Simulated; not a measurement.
# Cr10B6, r2SCAN: a self-consistent calculation at fixed positions

Program: an electronic-structure code (development build), plane waves with its own PAW datasets. The cell is a slab in vacuum. It was generated, and needn't be a real material.

## Input

Lengths are in Å, energies in eV and positions fractional. Keys for the starting density, mixing and convergence are left out.

```yaml
crystal:
  lattice:
    - [5.32363, 0.0, 0.0]
    - [2.623484, -5.80524, 0.0]
    - [0.0, 0.0, 16.934089]
  atoms:
    - { symbol: Cr, position: [0.930685, 0.129532, 0.12315] }
    - { symbol: Cr, position: [0.356641, 0.381647, 0.258564] }
    - { symbol: Cr, position: [0.662675, 0.018596, 0.209726] }
    - { symbol: Cr, position: [0.148521, 0.106146, 0.252131] }
    - { symbol: Cr, position: [0.419474, 0.859693, 0.117527] }
    - { symbol: Cr, position: [0.927581, 0.809443, 0.083499] }
    - { symbol: Cr, position: [0.500642, 0.702545, 0.269041] }
    - { symbol: Cr, position: [0.182336, 0.364333, 0.033334] }
    - { symbol: Cr, position: [0.893243, 0.551801, 0.17047] }
    - { symbol: Cr, position: [0.409139, 0.506173, 0.126053] }
    - { symbol: B, position: [0.136637, 0.789375, 0.199997] }
    - { symbol: B, position: [0.738253, 0.547698, 0.04659] }
    - { symbol: B, position: [0.707509, 0.358799, 0.247106] }
    - { symbol: B, position: [0.270933, 0.216467, 0.142743] }
    - { symbol: B, position: [0.11643, 0.045492, 0.013592] }
    - { symbol: B, position: [0.564776, 0.144631, 0.090344] }
kpoints:
  mp_grid: { grid: [4, 3, 1], shift: [0.5, 0.0, 0.0] }
magnetization:
  spin_polarized: false
scf:
  occupations: { method: fermi_dirac, width: 0.015 }
  lower_state_search: "off"
hamiltonian:
  pseudopotentials: { kind: paw }
  xc: r2scan
basis:
  ecutwfc: 500
```

## Result

- Free energy: -34750.4133 eV per cell, -2171.9008 eV per atom (its zero depends on the PAW datasets)
- Energy extrapolated to zero smearing: -34750.4073 eV per cell
- Valence electrons: 158
- k-points at the start of the run: 6
- Spin: not polarised

Electrons near each atom are the smooth valence density's integral over a sphere (radii in Å: Cr 1.40, B 1.15). The spheres may overlap, only waves up to 11 Å⁻¹ are summed, and the values aren't ionic charges.

| Atom | Electrons |
|---|---|
| Cr 1 | 14.49 |
| Cr 2 | 13.94 |
| Cr 3 | 13.90 |
| Cr 4 | 13.66 |
| Cr 5 | 14.04 |
| Cr 6 | 14.02 |
| Cr 7 | 13.61 |
| Cr 8 | 13.66 |
| Cr 9 | 13.84 |
| Cr 10 | 14.06 |
| B 11 | 2.99 |
| B 12 | 2.56 |
| B 13 | 3.17 |
| B 14 | 3.46 |
| B 15 | 2.47 |
| B 16 | 3.30 |

Long-wave Fourier components of the smooth valence density, as its integral over the cell times exp(-iG·r), in electrons:

| h k l | d, Å | Re | Im |
|---|---|---|---|
| 0 0 1 | 16.934 | 73.7 | -116 |
| 0 0 2 | 8.467 | -37.3 | -77.8 |
| 0 1 0 | 5.805 | -0.91 | -2.25 |
| 0 0 3 | 5.645 | -29.8 | -3.17 |
| 0 1 1 | 5.492 | -1.05 | -1.08 |
| 0 1 -1 | 5.492 | -0.36 | 1.62 |
| 1 0 0 | 4.851 | -3.14 | -13.9 |
| 1 1 0 | 4.827 | -5.11 | -1.38 |
| 0 1 2 | 4.788 | 1.96 | -2.01 |
| 0 1 -2 | 4.788 | -9.04 | 4.38 |
| 1 0 1 | 4.664 | 4.27 | 5.56 |
| 1 0 -1 | 4.664 | 18.5 | -15.3 |
| 1 1 1 | 4.642 | -9.64 | 5.34 |
| 1 1 -1 | 4.642 | -1.90 | 5.54 |

This state isn't known to be the ground state.
